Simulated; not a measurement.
# Co2Sb2, r2SCAN: a self-consistent calculation at fixed positions

Program: an electronic-structure code (development build), plane waves with its own PAW datasets. The cell is a known structure type with other elements put in, at an estimated volume. It was generated, and needn't be a real material.

## Input

Lengths are in Å, energies in eV and positions fractional. Keys for the starting density, mixing and convergence are left out.

```yaml
crystal:
  lattice:
    - [3.172674, 0.0, 3.172674]
    - [0.0, 3.172674, 0.0]
    - [3.172674, 0.0, -3.172674]
  atoms:
    - { symbol: Co, position: [0.0, 0.5, 0.5] }
    - { symbol: Co, position: [0.5, 0.5, 0.0] }
    - { symbol: Sb, position: [0.0, 0.0, 0.0] }
    - { symbol: Sb, position: [0.5, 0.0, 0.5] }
kpoints:
  mp_grid: { grid: [4, 6, 4], shift: [0.5, 0.0, 0.5] }
magnetization:
  spin_polarized: true
  magnetic_field: 101.49
scf:
  occupations: { method: fermi_dirac }
hamiltonian:
  pseudopotentials: { kind: paw }
  xc: r2scan
basis:
  ecutwfc: 500
```

## Result

- Free energy: -23259.4649 eV per cell, -5814.8662 eV per atom (its zero depends on the PAW datasets)
- Energy extrapolated to zero smearing: -23259.4267 eV per cell
- Valence electrons: 64
- k-points at the start of the run: 12
- Spin: collinear
- Total spin moment of the cell: about 2.7 μB

Electrons near each atom are the smooth valence density's integral over a sphere (radii in Å: Co 1.39, Sb 1.40). The spheres may overlap, only waves up to 11 Å⁻¹ are summed, and the values aren't ionic charges. The spin moments are the program's own, from other spheres that don't overlap.

| Atom | Electrons | Spin moment, μB |
|---|---|---|
| Co 1 | 16.68 | 1.44 |
| Co 2 | 16.68 | 1.44 |
| Sb 3 | 13.27 | 0.04 |
| Sb 4 | 13.27 | 0.04 |

Long-wave Fourier components of the smooth valence density, as the integral over the cell of the density times exp(-iG·r), in electrons:

| h k l | d, Å | Re | Im |
|---|---|---|---|
| 0 1 0 | 3.173 | -7.41 | 0.00 |
| 1 0 1 | 3.173 | -7.41 | 0.00 |
| 1 0 -1 | 3.173 | -7.41 | 0.00 |
| 0 0 2 | 2.243 | 34.4 | 0.00 |
| 1 1 1 | 2.243 | 34.4 | 0.00 |
| 1 1 -1 | 2.243 | 34.4 | 0.00 |
| 1 -1 1 | 2.243 | 34.4 | 0.00 |
| 1 -1 -1 | 2.243 | 34.4 | 0.00 |
| 2 0 0 | 2.243 | 34.4 | 0.00 |
| 0 1 2 | 1.832 | -7.20 | 0.00 |
| 0 1 -2 | 1.832 | -7.20 | 0.00 |
| 2 1 0 | 1.832 | -7.20 | 0.00 |
| 2 -1 0 | 1.832 | -7.20 | 0.00 |
| 0 2 0 | 1.586 | 23.8 | 0.00 |

This state isn't known to be the ground state.
